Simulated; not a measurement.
# Fe2C2O6, r2SCAN +U: a self-consistent calculation at fixed positions

Program: an electronic-structure code (development build), plane waves with its own PAW datasets. The cell matches entry 9015685 of the Crystallography Open Database, at 0.968 times its volume per atom.

## Input

Lengths are in Å, energies in eV and positions fractional. Keys for the starting density, mixing and convergence are left out.

```yaml
crystal:
  lattice:
    - [2.14801226, 1.24015931, 4.12061259]
    - [-2.14801226, 1.24015931, 4.12061259]
    - [0.0, -2.48030872, 4.12061259]
  atoms:
    - { symbol: Fe, position: [0.0, 0.0, 0.0] }
    - { symbol: Fe, position: [0.5, 0.5, 0.5] }
    - { symbol: C, position: [0.25, 0.25, 0.25] }
    - { symbol: C, position: [0.75, 0.75, 0.75] }
    - { symbol: O, position: [0.5401, 0.9599, 0.25] }
    - { symbol: O, position: [0.25, 0.5401, 0.9599] }
    - { symbol: O, position: [0.9599, 0.25, 0.5401] }
    - { symbol: O, position: [0.4599, 0.0401, 0.75] }
    - { symbol: O, position: [0.75, 0.4599, 0.0401] }
    - { symbol: O, position: [0.0401, 0.75, 0.4599] }
kpoints:
  mp_grid: { grid: [5, 5, 5], shift: [0.0, 0.0, 0.0] }
magnetization:
  spin_polarized: true
scf:
  occupations: { method: gaussian, width: 0.2308 }
hamiltonian:
  pseudopotentials: { kind: paw }
  xc: r2scan
  hubbard:
    projectors: all-electron-ortho-atomic
    sites: [{ species: Fe, l: d, u: 4.5, j: 0.47 }]
total_charge: -2
basis:
  ecutwfc: 500
```

## Result

- Free energy: -12841.4927 eV per cell, -1284.1493 eV per atom (its zero depends on the PAW datasets)
- Energy extrapolated to zero smearing: -12841.4925 eV per cell
- Valence electrons: 78
- k-points at the start of the run: 63 (the crystal's symmetry wasn't imposed)
- Spin: collinear
- Total spin moment of the cell: about 0.0 μB

Electrons near each atom are the smooth valence density's integral over a sphere (radii in Å: Fe 1.40, C 1.06, O 0.95). The spheres may overlap, only waves up to 11 Å⁻¹ are summed, and the values aren't ionic charges. The spin moments are the program's own, from other spheres that don't overlap.

| Atom | Electrons | Spin moment, μB |
|---|---|---|
| Fe 1 | 18.17 | -0.03 |
| Fe 2 | 18.17 | 0.03 |
| C 3 | 6.78 | 0.19 |
| C 4 | 6.78 | -0.19 |
| O 5 | 6.36 | 0.03 |
| O 6 | 6.36 | 0.03 |
| O 7 | 6.36 | 0.03 |
| O 8 | 6.36 | -0.03 |
| O 9 | 6.36 | -0.03 |
| O 10 | 6.36 | -0.03 |

Long-wave Fourier components of the smooth valence density, as its integral over the cell times exp(-iG·r), in electrons:

| h k l | d, Å | Re | Im |
|---|---|---|---|
| 1 1 0 | 3.188 | 14.6 | 0.01 |
| 0 1 1 | 3.188 | 14.6 | 0.00 |
| 1 0 1 | 3.188 | 14.6 | 0.00 |
| 1 2 1 | 2.377 | 26.7 | -0.01 |
| 2 1 1 | 2.377 | 26.7 | -0.01 |
| 1 1 2 | 2.377 | 26.7 | -0.01 |
| 0 1 -1 | 2.148 | 11.8 | 0.01 |
| 1 0 -1 | 2.148 | 11.8 | 0.01 |
| 1 -1 0 | 2.148 | 11.7 | 0.00 |
| 2 2 2 | 2.060 | -4.04 | 0.01 |
| 1 2 0 | 1.905 | -14.2 | 0.00 |
| 2 1 0 | 1.905 | 14.2 | 0.00 |
| 0 2 1 | 1.905 | 14.2 | -0.01 |
| 2 0 1 | 1.905 | -14.2 | 0.01 |

This state isn't known to be the ground state.
